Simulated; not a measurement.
# Fe5Ce, PBE: a self-consistent calculation at fixed positions

Program: an electronic-structure code (development build), plane waves with its own PAW datasets. The cell is a known structure type with other elements put in, at an estimated volume. It was generated, and needn't be a real material.

## Input

Lengths are in Å, energies in eV and positions fractional. Keys for the starting density, mixing and convergence are left out.

```yaml
crystal:
  lattice:
    - [0.0, 3.45017535, 3.45017535]
    - [3.45017535, 0.0, 3.45017535]
    - [3.45017535, 3.45017535, 0.0]
  atoms:
    - { symbol: Fe, position: [0.25, 0.25, 0.25], spin: 0.0 }
    - { symbol: Ce, position: [0.0, 0.0, 0.0], spin: -4.0 }
    - { symbol: Fe, position: [0.625, 0.625, 0.625], spin: 0.0 }
    - { symbol: Fe, position: [0.125, 0.625, 0.625], spin: 0.0 }
    - { symbol: Fe, position: [0.625, 0.625, 0.125], spin: 0.0 }
    - { symbol: Fe, position: [0.625, 0.125, 0.625], spin: 0.0 }
kpoints:
  mp_grid: { grid: [5, 5, 5], shift: [0.0, 0.0, 0.0] }
magnetization:
  spin_polarized: true
scf:
  occupations: { method: fermi_dirac }
hamiltonian:
  pseudopotentials: { kind: paw }
  xc: pbe
basis:
  ecutwfc: 420
```

## Result

- Free energy: -28977.5755 eV per cell, -4829.5959 eV per atom (its zero depends on the PAW datasets)
- Valence electrons: 92
- Spin: collinear
- Total spin moment of the cell: about -11.1 μB

Electrons near each atom are the smooth valence density's integral over a sphere (radii in Å: Fe 1.40, Ce 1.40). The spheres may overlap, only waves up to 11 Å⁻¹ are summed, and the values aren't ionic charges. The spin moments are the program's own, from other spheres that don't overlap.

| Atom | Electrons | Spin moment, μB |
|---|---|---|
| Fe 1 | 15.40 | -2.91 |
| Ce 2 | 9.68 | 0.36 |
| Fe 3 | 16.06 | -2.17 |
| Fe 4 | 16.06 | -2.17 |
| Fe 5 | 16.06 | -2.17 |
| Fe 6 | 16.06 | -2.17 |

Long-wave Fourier components of the smooth valence density, as its integral over the cell times exp(-iG·r), in electrons:

| h k l | d, Å | Re | Im |
|---|---|---|---|
| 0 0 1 | 3.984 | -11.7 | 5.48 |
| 0 1 0 | 3.984 | -11.7 | 5.48 |
| 1 0 0 | 3.984 | -11.7 | 5.48 |
| 1 1 1 | 3.984 | -11.7 | -5.48 |
| 0 1 1 | 3.450 | -6.58 | 0.00 |
| 1 0 1 | 3.450 | -6.58 | 0.00 |
| 1 1 0 | 3.450 | -6.58 | 0.00 |
| 0 1 -1 | 2.440 | 12.8 | 0.00 |
| 1 0 -1 | 2.440 | 12.8 | 0.00 |
| 1 1 2 | 2.440 | 12.8 | 0.00 |
| 1 2 1 | 2.440 | 12.8 | 0.00 |
| 1 -1 0 | 2.440 | 12.8 | 0.00 |
| 2 1 1 | 2.440 | 12.8 | 0.00 |
| 1 1 -1 | 2.080 | 14.0 | -20.9 |

This state isn't known to be the ground state. An open f shell has many self-consistent states, and a run often ends in a higher one.
